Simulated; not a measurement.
# Mg2Rb2Cu, r2SCAN: a self-consistent calculation at fixed positions

Program: an electronic-structure code (development build), plane waves with its own PAW datasets. The cell is a known structure type with other elements put in, at an estimated volume. It was generated, and needn't be a real material.

## Input

Lengths are in Å, energies in eV and positions fractional. Keys for the starting density, mixing and convergence are left out.

```yaml
crystal:
  lattice:
    - [2.456592, 4.254941, 0.0]
    - [-2.456592, 4.254941, 0.0]
    - [0.0, 0.0, 7.97743]
  atoms:
    - { symbol: Mg, position: [0.3333, 0.3334, 0.6299] }
    - { symbol: Mg, position: [0.6667, 0.6666, 0.3701] }
    - { symbol: Rb, position: [0.3333, 0.3334, 0.2422] }
    - { symbol: Rb, position: [0.6667, 0.6666, 0.7578] }
    - { symbol: Cu, position: [0.0, 0.0, 0.0] }
kpoints:
  mp_grid: { grid: [4, 4, 3], shift: [0.0, 0.0, 0.5] }
magnetization:
  spin_polarized: false
scf:
  occupations: { method: cold, width: 0.0836 }
  lower_state_search: "off"
hamiltonian:
  pseudopotentials: { kind: paw }
  xc: r2scan
basis:
  ecutwfc: 500
```

## Result

- Free energy: -17034.4176 eV per cell, -3406.8835 eV per atom (its zero depends on the PAW datasets)
- Energy extrapolated to zero smearing: -17034.4181 eV per cell
- Valence electrons: 57
- k-points at the start of the run: 17
- Spin: not polarised

Electrons near each atom are the smooth valence density's integral over a sphere (radii in Å: Mg 1.40, Rb 1.40, Cu 1.40). The spheres may overlap, only waves up to 11 Å⁻¹ are summed, and the values aren't ionic charges.

| Atom | Electrons |
|---|---|
| Mg 1 | 8.87 |
| Mg 2 | 8.87 |
| Rb 3 | 7.53 |
| Rb 4 | 7.53 |
| Cu 5 | 18.16 |

Long-wave Fourier components of the smooth valence density, as its integral over the cell times exp(-iG·r), in electrons:

| h k l | d, Å | Re | Im |
|---|---|---|---|
| 0 0 1 | 7.977 | 6.20 | 0.00 |
| 0 1 0 | 4.255 | 2.73 | 0.00 |
| 1 0 0 | 4.255 | 2.74 | 0.00 |
| 1 1 0 | 4.255 | 2.74 | 0.00 |
| 0 0 2 | 3.989 | 4.46 | 0.00 |
| 0 1 1 | 3.754 | 21.6 | 0.00 |
| 0 1 -1 | 3.754 | 20.3 | 0.00 |
| 1 0 1 | 3.754 | 21.6 | 0.00 |
| 1 0 -1 | 3.754 | 20.3 | 0.00 |
| 1 1 1 | 3.754 | 20.3 | 0.00 |
| 1 1 -1 | 3.754 | 21.6 | 0.00 |
| 0 1 2 | 2.910 | 6.09 | 0.00 |
| 0 1 -2 | 2.910 | 31.6 | 0.00 |
| 1 0 2 | 2.910 | 6.08 | 0.00 |

This state isn't known to be the ground state.
